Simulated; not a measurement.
# Rh8Sm4, r2SCAN: a self-consistent calculation at fixed positions

Program: an electronic-structure code (development build), plane waves with its own PAW datasets. The cell matches entry 1522390 of the Crystallography Open Database, at 0.974 times its volume per atom.

## Input

Lengths are in Å, energies in eV and positions fractional. Keys for the starting density, mixing and convergence are left out.

```yaml
crystal:
  lattice:
    - [0.0, 7.43953412, 7.43953412]
    - [3.71976706, 0.0, 3.71976706]
    - [3.71976706, 3.71976706, 0.0]
  atoms:
    - { symbol: Rh, position: [0.3125, 0.625, 0.625] }
    - { symbol: Rh, position: [0.8125, 0.625, 0.625] }
    - { symbol: Rh, position: [0.0625, 0.625, 0.625] }
    - { symbol: Rh, position: [0.5625, 0.625, 0.625] }
    - { symbol: Rh, position: [0.3125, 0.625, 0.125] }
    - { symbol: Rh, position: [0.8125, 0.625, 0.125] }
    - { symbol: Rh, position: [0.3125, 0.125, 0.625] }
    - { symbol: Rh, position: [0.8125, 0.125, 0.625] }
    - { symbol: Sm, position: [0.0, 0.0, 0.0] }
    - { symbol: Sm, position: [0.5, 0.0, 0.0] }
    - { symbol: Sm, position: [0.125, 0.25, 0.25] }
    - { symbol: Sm, position: [0.625, 0.25, 0.25] }
kpoints:
  mp_grid: { grid: [2, 4, 4], shift: [0.0, 0.0, 0.0] }
magnetization:
  spin_polarized: true
scf:
  occupations: { method: cold, width: 0.0122 }
hamiltonian:
  pseudopotentials: { kind: paw }
  xc: r2scan
basis:
  ecutwfc: 500
```

## Result

- Free energy: -84361.4173 eV per cell, -7030.1181 eV per atom (its zero depends on the PAW datasets)
- Energy extrapolated to zero smearing: -84361.4172 eV per cell
- Valence electrons: 200
- k-points at the start of the run: 20 (the crystal's symmetry wasn't imposed)
- Spin: collinear
- Total spin moment of the cell: about 20.5 μB

Electrons near each atom are the smooth valence density's integral over a sphere (radii in Å: Rh 1.40, Sm 1.40). The spheres may overlap, only waves up to 11 Å⁻¹ are summed, and the values aren't ionic charges. The spin moments are the program's own, from other spheres that don't overlap.

| Atom | Electrons | Spin moment, μB |
|---|---|---|
| Rh 1 | 16.51 | -0.28 |
| Rh 2 | 16.51 | -0.28 |
| Rh 3 | 16.51 | -0.28 |
| Rh 4 | 16.51 | -0.28 |
| Rh 5 | 16.51 | -0.26 |
| Rh 6 | 16.51 | -0.26 |
| Rh 7 | 16.51 | -0.26 |
| Rh 8 | 16.51 | -0.26 |
| Sm 9 | 13.87 | 5.44 |
| Sm 10 | 13.87 | 5.44 |
| Sm 11 | 13.87 | 5.44 |
| Sm 12 | 13.87 | 5.44 |

Long-wave Fourier components of the smooth valence density, as its integral over the cell times exp(-iG·r), in electrons:

| h k l | d, Å | Re | Im |
|---|---|---|---|
| 0 0 1 | 4.295 | -15.2 | 15.2 |
| 0 1 0 | 4.295 | -15.2 | 15.2 |
| 2 0 0 | 4.295 | -15.2 | 15.2 |
| 2 1 1 | 4.295 | -15.2 | -15.2 |
| 0 1 -1 | 2.630 | 29.9 | 0.00 |
| 2 0 -1 | 2.630 | 29.9 | 0.00 |
| 2 1 2 | 2.630 | 29.9 | 0.00 |
| 2 2 1 | 2.630 | 29.9 | 0.00 |
| 2 -1 0 | 2.630 | 29.9 | 0.00 |
| 4 1 1 | 2.630 | 29.9 | 0.00 |
| 0 1 2 | 2.243 | 34.5 | 34.5 |
| 0 2 1 | 2.243 | 34.5 | 34.5 |
| 2 0 2 | 2.243 | 34.6 | 34.6 |
| 2 1 -1 | 2.243 | 34.6 | -34.6 |

A later search on this cell and these settings reached a state 6.9 meV per atom lower, so the state above isn't the ground state. An open f shell has many self-consistent states, and a run often ends in a higher one.
